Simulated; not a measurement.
# Co2PdB2Dy, PBE: a self-consistent calculation at fixed positions

Program: an electronic-structure code (development build), plane waves with its own PAW datasets. The cell is a crystal's, with a point defect. It was generated, and needn't be a real material.

## Input

Lengths are in Å, energies in eV and positions fractional. Keys for the starting density, mixing and convergence are left out.

```yaml
crystal:
  lattice:
    - [5.156635, -0.040587, 0.188919]
    - [-2.613467, 4.421719, -0.1286]
    - [0.112083, -0.023388, 3.148284]
  atoms:
    - { symbol: Co, position: [0.513452, 0.016085, 0.553605] }
    - { symbol: Pd, position: [0.503674, 0.473171, 0.531641] }
    - { symbol: Co, position: [0.033037, 0.519826, 0.508773] }
    - { symbol: B, position: [0.322097, 0.63453, 0.006122] }
    - { symbol: B, position: [0.676722, 0.322603, 0.011251] }
    - { symbol: Dy, position: [0.999168, 0.972512, 0.99922] }
kpoints:
  mp_grid: { grid: [4, 4, 6], shift: [0.0, 0.0, 0.5] }
magnetization:
  spin_polarized: false
scf:
  occupations: { method: fermi_dirac, width: 0.025 }
  lower_state_search: "off"
hamiltonian:
  pseudopotentials: { kind: paw }
  xc: pbe
basis:
  ecutwfc: 420
```

## Result

- Free energy: -28139.9419 eV per cell, -4689.9903 eV per atom (its zero depends on the PAW datasets)
- Energy extrapolated to zero smearing: -28139.8956 eV per cell
- Valence electrons: 78
- k-points at the start of the run: 48
- Spin: not polarised

Electrons near each atom are the smooth valence density's integral over a sphere (radii in Å: Co 1.39, Pd 1.40, B 1.15, Dy 1.40). The spheres may overlap, only waves up to 11 Å⁻¹ are summed, and the values aren't ionic charges.

| Atom | Electrons |
|---|---|
| Co 1 | 17.20 |
| Pd 2 | 17.94 |
| Co 3 | 17.25 |
| B 4 | 2.97 |
| B 5 | 3.04 |
| Dy 6 | 18.07 |

Long-wave Fourier components of the smooth valence density, as its integral over the cell times exp(-iG·r), in electrons:

| h k l | d, Å | Re | Im |
|---|---|---|---|
| 1 -1 0 | 4.472 | -1.57 | -4.18 |
| 1 0 0 | 4.414 | -0.85 | -1.40 |
| 0 1 0 | 4.401 | -1.05 | 0.29 |
| 0 0 1 | 3.142 | -20.8 | 7.30 |
| 1 -1 1 | 2.660 | 23.5 | -3.03 |
| 1 0 1 | 2.628 | 19.9 | -3.89 |
| 0 1 -1 | 2.575 | 19.7 | 1.77 |
| 2 -1 0 | 2.573 | 3.56 | 2.67 |
| 1 -2 0 | 2.565 | 3.01 | -1.62 |
| 0 1 1 | 2.540 | 20.7 | 4.40 |
| 1 1 0 | 2.532 | 0.51 | 9.58 |
| 1 0 -1 | 2.496 | 19.5 | 6.27 |
| 1 -1 -1 | 2.490 | 21.9 | 1.74 |
| 2 -2 0 | 2.236 | 37.3 | -7.63 |

This state isn't known to be the ground state.
